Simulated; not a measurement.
# Hg8Pr4Ag4, r2SCAN: a self-consistent calculation at fixed positions

Program: an electronic-structure code (development build), plane waves with its own PAW datasets. The cell is a known structure type with other elements put in, at an estimated volume. It was generated, and needn't be a real material.

## Input

Lengths are in Å, energies in eV and positions fractional. Keys for the starting density, mixing and convergence are left out.

```yaml
crystal:
  lattice:
    - [21.637681, 0.0, 0.0]
    - [0.0, 4.124231, 0.0]
    - [0.0, 0.0, 4.187379]
  atoms:
    - { symbol: Hg, position: [0.00161, 0.25, 0.2016] }
    - { symbol: Hg, position: [0.49839, 0.75, 0.7016] }
    - { symbol: Hg, position: [0.50161, 0.25, 0.2984] }
    - { symbol: Hg, position: [0.99839, 0.75, 0.7984] }
    - { symbol: Pr, position: [0.11571, 0.25, 0.7253] }
    - { symbol: Pr, position: [0.38429, 0.75, 0.2253] }
    - { symbol: Pr, position: [0.61571, 0.25, 0.7747] }
    - { symbol: Pr, position: [0.88429, 0.75, 0.2747] }
    - { symbol: Ag, position: [0.25021, 0.25, 0.2244] }
    - { symbol: Ag, position: [0.24979, 0.75, 0.7244] }
    - { symbol: Ag, position: [0.75021, 0.25, 0.2756] }
    - { symbol: Ag, position: [0.74979, 0.75, 0.7756] }
    - { symbol: Hg, position: [0.33884, 0.25, 0.7247] }
    - { symbol: Hg, position: [0.16116, 0.75, 0.2247] }
    - { symbol: Hg, position: [0.83884, 0.25, 0.7753] }
    - { symbol: Hg, position: [0.66116, 0.75, 0.2753] }
kpoints:
  mp_grid: { grid: [1, 5, 4], shift: [0.5, 0.0, 0.5] }
magnetization:
  spin_polarized: false
scf:
  occupations: { method: fermi_dirac, width: 0.0334 }
  lower_state_search: standard
hamiltonian:
  pseudopotentials: { kind: paw }
  xc: r2scan
basis:
  ecutwfc: 500
```

## Result

- Free energy: -168829.8167 eV per cell, -10551.8635 eV per atom (its zero depends on the PAW datasets)
- Energy extrapolated to zero smearing: -168829.7112 eV per cell
- Valence electrons: 288
- k-points at the start of the run: 6
- Spin: not polarised

Electrons near each atom are the smooth valence density's integral over a sphere (radii in Å: Hg 1.40, Pr 1.40, Ag 1.40). The spheres may overlap, only waves up to 11 Å⁻¹ are summed, and the values aren't ionic charges.

| Atom | Electrons |
|---|---|
| Hg 1 | 18.76 |
| Hg 2 | 18.76 |
| Hg 3 | 18.76 |
| Hg 4 | 18.76 |
| Pr 5 | 10.40 |
| Pr 6 | 10.40 |
| Pr 7 | 10.40 |
| Pr 8 | 10.40 |
| Ag 9 | 18.14 |
| Ag 10 | 18.14 |
| Ag 11 | 18.14 |
| Ag 12 | 18.14 |
| Hg 13 | 18.80 |
| Hg 14 | 18.80 |
| Hg 15 | 18.80 |
| Hg 16 | 18.80 |

Long-wave Fourier components of the smooth valence density, as its integral over the cell times exp(-iG·r), in electrons:

| h k l | d, Å | Re | Im |
|---|---|---|---|
| 2 0 0 | 10.819 | -24.7 | 0.00 |
| 4 0 0 | 5.409 | 55.0 | 0.00 |
| 1 0 1 | 4.111 | 19.9 | 0.00 |
| 1 0 -1 | 4.111 | 19.9 | 0.00 |
| 2 0 1 | 3.905 | -24.6 | 0.00 |
| 2 0 -1 | 3.905 | 24.6 | 0.00 |
| 2 1 0 | 3.854 | 22.9 | 0.00 |
| 2 -1 0 | 3.854 | -22.9 | 0.00 |
| 3 0 1 | 3.621 | 10.6 | 0.00 |
| 3 0 -1 | 3.621 | 10.6 | 0.00 |
| 6 0 0 | 3.606 | 46.6 | 0.00 |
| 4 0 1 | 3.311 | 45.3 | 0.00 |
| 4 0 -1 | 3.311 | -45.3 | 0.00 |
| 4 1 0 | 3.280 | -50.4 | 0.00 |

This state isn't known to be the ground state.
